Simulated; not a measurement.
# Fe5YIn4S4, a composed functional: a self-consistent calculation at fixed positions

Program: an electronic-structure code (development build), plane waves with its own PAW datasets. The cell is a stack of two films. It was generated, and needn't be a real material.

## Input

Lengths are in Å, energies in eV and positions fractional. Keys for the starting density, mixing and convergence are left out.

```yaml
crystal:
  lattice:
    - [4.567654, -0.139944, -0.037371]
    - [0.120227, -4.01891, 0.032181]
    - [-0.119723, -0.120003, 14.726857]
  atoms:
    - { symbol: Fe, position: [0.635496, 0.720249, 0.049478] }
    - { symbol: Fe, position: [0.391091, 0.720933, 0.199944] }
    - { symbol: Fe, position: [0.934223, 0.735566, 0.195496] }
    - { symbol: "Y", position: [0.162027, 0.246974, 0.062824] }
    - { symbol: Fe, position: [0.184889, 0.188472, 0.239832] }
    - { symbol: Fe, position: [0.629034, 0.218, 0.15217] }
    - { symbol: In, position: [0.412051, 0.545051, 0.740352] }
    - { symbol: In, position: [0.188288, 0.022722, 0.573068] }
    - { symbol: In, position: [0.946378, 0.043437, 0.909301] }
    - { symbol: In, position: [0.677643, 0.562744, 0.407218] }
    - { symbol: S, position: [0.831073, 0.575343, 0.563693] }
    - { symbol: S, position: [0.844843, 0.066381, 0.747632] }
    - { symbol: S, position: [0.338602, 0.049425, 0.422716] }
    - { symbol: S, position: [0.316475, 0.527365, 0.890159] }
kpoints:
  mp_grid: { grid: [4, 5, 2], shift: [0.5, 0.0, 0.5] }
magnetization:
  spin_polarized: false
scf:
  occupations: { method: fermi_dirac }
  lower_state_search: "off"
hamiltonian:
  pseudopotentials: { kind: paw }
  xc:
    exchange: { pbe: { weight: 1.0, kappa: 0.496, mu: 0.1534 } }
    correlation: pbe
basis:
  ecutwfc: 420
```

## Result

- Free energy: -51760.1342 eV per cell, -3697.1524 eV per atom (its zero depends on the PAW datasets)
- Energy extrapolated to zero smearing: -51759.8390 eV per cell
- Valence electrons: 167
- k-points at the start of the run: 20
- Spin: not polarised

Electrons near each atom are the smooth valence density's integral over a sphere (radii in Å: Fe 1.40, Y 1.40, In 1.40, S 1.32). The spheres may overlap, only waves up to 11 Å⁻¹ are summed, and the values aren't ionic charges.

| Atom | Electrons |
|---|---|
| Fe 1 | 15.58 |
| Fe 2 | 16.37 |
| Fe 3 | 16.13 |
| Y 4 | 9.25 |
| Fe 5 | 15.96 |
| Fe 6 | 16.07 |
| In 7 | 11.50 |
| In 8 | 11.51 |
| In 9 | 11.63 |
| In 10 | 11.45 |
| S 11 | 5.34 |
| S 12 | 5.28 |
| S 13 | 5.39 |
| S 14 | 5.44 |

Long-wave Fourier components of the smooth valence density, as its integral over the cell times exp(-iG·r), in electrons:

| h k l | d, Å | Re | Im |
|---|---|---|---|
| 0 0 1 | 14.724 | 26.9 | -40.1 |
| 0 0 2 | 7.362 | -17.6 | -33.9 |
| 0 0 3 | 4.908 | -31.7 | 5.83 |
| 1 0 0 | 4.561 | -6.20 | -4.38 |
| 1 0 -1 | 4.378 | -3.06 | 3.06 |
| 1 0 1 | 4.336 | -0.26 | 14.0 |
| 0 1 0 | 4.013 | 2.36 | 8.84 |
| 1 0 -2 | 3.907 | 4.04 | 9.43 |
| 0 1 1 | 3.888 | 6.90 | 1.70 |
| 0 1 -1 | 3.855 | -1.85 | 2.08 |
| 1 0 2 | 3.848 | 0.02 | 22.5 |
| 0 0 4 | 3.681 | 6.04 | 25.1 |
| 0 1 2 | 3.549 | 9.58 | -3.04 |
| 0 1 -2 | 3.499 | 0.66 | 4.35 |

This state isn't known to be the ground state.
